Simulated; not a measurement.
# Co5Tb, a composed functional: a self-consistent calculation at fixed positions

Program: an electronic-structure code (development build), plane waves with its own PAW datasets. The cell is strained, with displaced atoms. It was generated, and needn't be a real material.

## Input

Lengths are in Å, energies in eV and positions fractional. Keys for the starting density, mixing and convergence are left out.

```yaml
crystal:
  lattice:
    - [4.943512, 0.02669, -0.144964]
    - [-2.448642, 4.298528, 0.017568]
    - [-0.116687, -0.051041, 4.021684]
  atoms:
    - { symbol: Co, position: [0.352006, 0.691492, 0.053901] }
    - { symbol: Co, position: [0.684137, 0.367186, 0.030702] }
    - { symbol: Co, position: [0.473944, 0.981986, 0.524774] }
    - { symbol: Co, position: [0.46618, 0.478521, 0.530097] }
    - { symbol: Co, position: [0.013319, 0.45393, 0.495653] }
    - { symbol: Tb, position: [0.023188, 0.999595, 0.989366] }
kpoints:
  mp_grid: { grid: [4, 4, 5], shift: [0.0, 0.0, 0.5] }
magnetization:
  spin_polarized: false
scf:
  occupations: { method: fermi_dirac }
hamiltonian:
  pseudopotentials: { kind: paw }
  xc: { exchange: r2scan, correlation: pbe }
basis:
  ecutwfc: 500
```

## Result

- Free energy: -35601.7869 eV per cell, -5933.6311 eV per atom (its zero depends on the PAW datasets)
- Energy extrapolated to zero smearing: -35601.5683 eV per cell
- Valence electrons: 104
- k-points at the start of the run: 42
- Spin: not polarised

Electrons near each atom are the smooth valence density's integral over a sphere (radii in Å: Co 1.39, Tb 1.40). The spheres may overlap, only waves up to 11 Å⁻¹ are summed, and the values aren't ionic charges.

| Atom | Electrons |
|---|---|
| Co 1 | 16.88 |
| Co 2 | 16.73 |
| Co 3 | 16.86 |
| Co 4 | 16.97 |
| Co 5 | 16.91 |
| Tb 6 | 16.81 |

Long-wave Fourier components of the smooth valence density, as its integral over the cell times exp(-iG·r), in electrons:

| h k l | d, Å | Re | Im |
|---|---|---|---|
| 0 1 0 | 4.311 | -14.5 | -1.65 |
| 1 0 0 | 4.302 | -14.4 | -7.13 |
| 1 -1 0 | 4.267 | -13.0 | 2.58 |
| 0 0 1 | 4.016 | -0.90 | -2.05 |
| 1 0 -1 | 3.033 | 11.5 | 6.21 |
| 1 -1 -1 | 2.981 | 10.3 | -12.6 |
| 0 1 -1 | 2.975 | 8.70 | 1.96 |
| 0 1 1 | 2.902 | 12.7 | 9.48 |
| 1 -1 1 | 2.870 | 12.9 | -3.08 |
| 1 0 1 | 2.847 | 10.4 | 5.37 |
| 1 1 0 | 2.494 | 19.9 | -9.57 |
| 1 -2 0 | 2.473 | 17.7 | -1.34 |
| 2 -1 0 | 2.469 | 21.8 | 0.36 |
| 1 1 -1 | 2.169 | 39.1 | -1.56 |

This state isn't known to be the ground state.
